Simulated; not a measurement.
# Cu2La2Se2O2, PBEsol: a self-consistent calculation at fixed positions

Program: an electronic-structure code (development build), plane waves with its own PAW datasets. The cell is strained, with displaced atoms. It was generated, and needn't be a real material.

## Input

Lengths are in Å, energies in eV and positions fractional. Keys for the starting density, mixing and convergence are left out.

```yaml
crystal:
  lattice:
    - [4.177616, -0.072489, -0.107535]
    - [-0.072489, 3.947728, 0.01953]
    - [-0.232607, 0.042244, 8.884327]
  atoms:
    - { symbol: Cu, position: [0.257176, 0.624752, 0.496988] }
    - { symbol: Cu, position: [0.788397, 0.29905, 0.513762] }
    - { symbol: La, position: [0.213645, 0.223995, 0.141825] }
    - { symbol: La, position: [0.786009, 0.764029, 0.839813] }
    - { symbol: Se, position: [0.222087, 0.314565, 0.701255] }
    - { symbol: Se, position: [0.739571, 0.772806, 0.319215] }
    - { symbol: O, position: [0.23529, 0.706893, 0.001587] }
    - { symbol: O, position: [0.730523, 0.214165, 0.978787] }
kpoints:
  mp_grid: { grid: [4, 5, 2], shift: [0.5, 0.0, 0.0] }
magnetization:
  spin_polarized: true
  magnetic_field: 13.06
scf:
  occupations: { method: fermi_dirac, width: 0.1108 }
hamiltonian:
  pseudopotentials: { kind: paw }
  xc: pbesol
basis:
  ecutwfc: 420
```

## Result

- Free energy: -37479.7720 eV per cell, -4684.9715 eV per atom (its zero depends on the PAW datasets)
- Energy extrapolated to zero smearing: -37479.7719 eV per cell
- Valence electrons: 104
- k-points at the start of the run: 20
- Spin: collinear, with every site's spin moment under 0.01 μB

Electrons near each atom are the smooth valence density's integral over a sphere (radii in Å: Cu 1.40, La 1.40, Se 1.40, O 0.95). The spheres may overlap, only waves up to 11 Å⁻¹ are summed, and the values aren't ionic charges.

| Atom | Electrons |
|---|---|
| Cu 1 | 18.66 |
| Cu 2 | 18.53 |
| La 3 | 8.26 |
| La 4 | 8.35 |
| Se 5 | 15.27 |
| Se 6 | 15.07 |
| O 7 | 5.66 |
| O 8 | 5.66 |

Long-wave Fourier components of the smooth valence density, as its integral over the cell times exp(-iG·r), in electrons:

| h k l | d, Å | Re | Im |
|---|---|---|---|
| 0 0 1 | 8.875 | -24.7 | 3.34 |
| 0 0 2 | 4.438 | 20.0 | 1.09 |
| 1 0 0 | 4.171 | 7.27 | -0.26 |
| 0 1 0 | 3.946 | -18.3 | -3.07 |
| 1 0 -1 | 3.853 | -13.7 | -4.78 |
| 1 0 1 | 3.702 | 9.57 | 1.57 |
| 0 1 1 | 3.617 | 32.3 | -4.78 |
| 0 1 -1 | 3.594 | 1.93 | 8.17 |
| 1 0 -2 | 3.121 | 22.1 | 2.64 |
| 1 0 2 | 2.964 | -18.9 | -2.32 |
| 0 1 2 | 2.961 | -35.4 | 1.03 |
| 0 0 3 | 2.958 | -8.22 | -0.53 |
| 0 1 -2 | 2.937 | 9.96 | -6.91 |
| 1 -1 0 | 2.918 | -5.80 | 18.8 |

This state isn't known to be the ground state.
